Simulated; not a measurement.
# FeNH3F2, HSE06: a self-consistent calculation at fixed positions

Program: an electronic-structure code (development build), plane waves with its own PAW datasets. The system is an isolated atom, molecule or cluster in a periodic box.

## Input

Lengths are in Å, energies in eV and positions fractional. Keys for the starting density, mixing and convergence are left out.

```yaml
crystal:
  lattice:
    - [13.775461, 0.0, 0.0]
    - [0.0, 13.602461, 0.0]
    - [0.0, 0.0, 13.681091]
  atoms:
    - { symbol: Fe, position: [0.47548151, 0.554854503, 0.519512233] }
    - { symbol: "N", position: [0.557792999, 0.450961131, 0.450466044] }
    - { symbol: H, position: [0.515682744, 0.397769556, 0.421322707] }
    - { symbol: H, position: [0.60336781, 0.488501376, 0.395483425] }
    - { symbol: H, position: [0.607225878, 0.423799992, 0.498341101] }
    - { symbol: F, position: [0.416176595, 0.494468175, 0.604516575] }
    - { symbol: F, position: [0.392774122, 0.602230444, 0.438584933] }
kpoints:
  mp_grid: { grid: [1, 1, 1], shift: [0, 0, 0] }
magnetization:
  spin_polarized: false
scf:
  occupations: { method: cold, width: 0.0435 }
hamiltonian:
  pseudopotentials: { kind: paw }
  xc: hse06
basis:
  ecutwfc: 420
```

## Result

- Free energy: -6525.1426 eV per cell, -932.1632 eV per atom (its zero depends on the PAW datasets)
- Valence electrons: 38
- k-points at the start of the run: 1
- Spin: not polarised

Electrons near each atom are the smooth valence density's integral over a sphere (radii in Å: Fe 1.40, N 1.02, H 0.66, F 0.96). The spheres may overlap, only waves up to 11 Å⁻¹ are summed, and the values aren't ionic charges.

| Atom | Electrons |
|---|---|
| Fe 1 | 16.98 |
| N 2 | 5.44 |
| H 3 | 0.96 |
| H 4 | 0.81 |
| H 5 | 0.96 |
| F 6 | 6.82 |
| F 7 | 6.77 |

Long-wave Fourier components of the smooth valence density, as its integral over the cell times exp(-iG·r), in electrons:

| h k l | d, Å | Re | Im |
|---|---|---|---|
| 1 0 0 | 13.775 | -33.9 | -7.65 |
| 0 0 1 | 13.681 | -34.7 | 1.12 |
| 0 1 0 | 13.602 | -34.5 | 6.82 |
| 1 0 1 | 9.707 | 32.7 | 5.35 |
| 1 0 -1 | 9.707 | 29.4 | 7.92 |
| 1 1 0 | 9.679 | 35.1 | 0.74 |
| 1 -1 0 | 9.679 | 26.7 | 12.6 |
| 0 1 1 | 9.646 | 31.9 | -8.24 |
| 0 1 -1 | 9.646 | 31.0 | -4.87 |
| 1 1 1 | 7.902 | -34.2 | 0.49 |
| 1 1 -1 | 7.902 | -30.1 | -0.50 |
| 1 -1 1 | 7.902 | -26.2 | -8.56 |
| 1 -1 -1 | 7.902 | -22.6 | -14.4 |
| 2 0 0 | 6.888 | 23.5 | 12.4 |

This state isn't known to be the ground state.
